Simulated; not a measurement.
# ZrS2, r2SCAN: a self-consistent calculation at fixed positions

Program: an electronic-structure code (development build), plane waves with its own PAW datasets. The cell is a slab in vacuum. It was generated, and needn't be a real material.

## Input

Lengths are in Å, energies in eV and positions fractional. Keys for the starting density, mixing and convergence are left out.

```yaml
crystal:
  lattice:
    - [3.542002, 0.0, 0.0]
    - [0.009461, -5.641354, 0.0]
    - [0.0, 0.0, 19.04170875]
  atoms:
    - { symbol: Zr, position: [0.244643, 0.998364, 0.49934009] }
    - { symbol: S, position: [0.776565, 0.25721, 0.55361149] }
    - { symbol: S, position: [0.751736, 0.745598, 0.44638851] }
kpoints:
  mp_grid: { grid: [5, 3, 1], shift: [0.0, 0.5, 0.0] }
magnetization:
  spin_polarized: false
scf:
  occupations: { method: fermi_dirac }
  lower_state_search: "off"
hamiltonian:
  pseudopotentials: { kind: paw }
  xc: r2scan
efield:
  axis: 3
  dipole_correction: true
basis:
  ecutwfc: 500
```

## Result

- Free energy: -6009.3033 eV per cell, -2003.1011 eV per atom (its zero depends on the PAW datasets)
- Energy extrapolated to zero smearing: -6009.3026 eV per cell
- Valence electrons: 24
- k-points at the start of the run: 8
- Spin: not polarised

Electrons near each atom are the smooth valence density's integral over a sphere (radii in Å: Zr 1.40, S 1.32). The spheres may overlap, only waves up to 11 Å⁻¹ are summed, and the values aren't ionic charges.

| Atom | Electrons |
|---|---|
| Zr 1 | 9.88 |
| S 2 | 5.34 |
| S 3 | 5.36 |

Long-wave Fourier components of the smooth valence density, as its integral over the cell times exp(-iG·r), in electrons:

| h k l | d, Å | Re | Im |
|---|---|---|---|
| 0 0 1 | 19.042 | -22.8 | -0.04 |
| 0 0 2 | 9.521 | 19.6 | 0.09 |
| 0 0 3 | 6.347 | -15.2 | -0.12 |
| 0 1 0 | 5.641 | 8.85 | 0.09 |
| 0 1 1 | 5.409 | -5.42 | -0.15 |
| 0 1 -1 | 5.409 | -12.0 | -0.03 |
| 0 1 2 | 4.853 | 2.52 | 0.20 |
| 0 1 -2 | 4.853 | 14.2 | -0.04 |
| 0 0 4 | 4.760 | 10.6 | 0.14 |
| 0 1 3 | 4.217 | -0.69 | -0.23 |
| 0 1 -3 | 4.217 | -14.9 | 0.08 |
| 0 0 5 | 3.808 | -6.76 | -0.16 |
| 0 1 4 | 3.638 | 0.04 | 0.24 |
| 0 1 -4 | 3.638 | 14.2 | -0.11 |

This state isn't known to be the ground state.
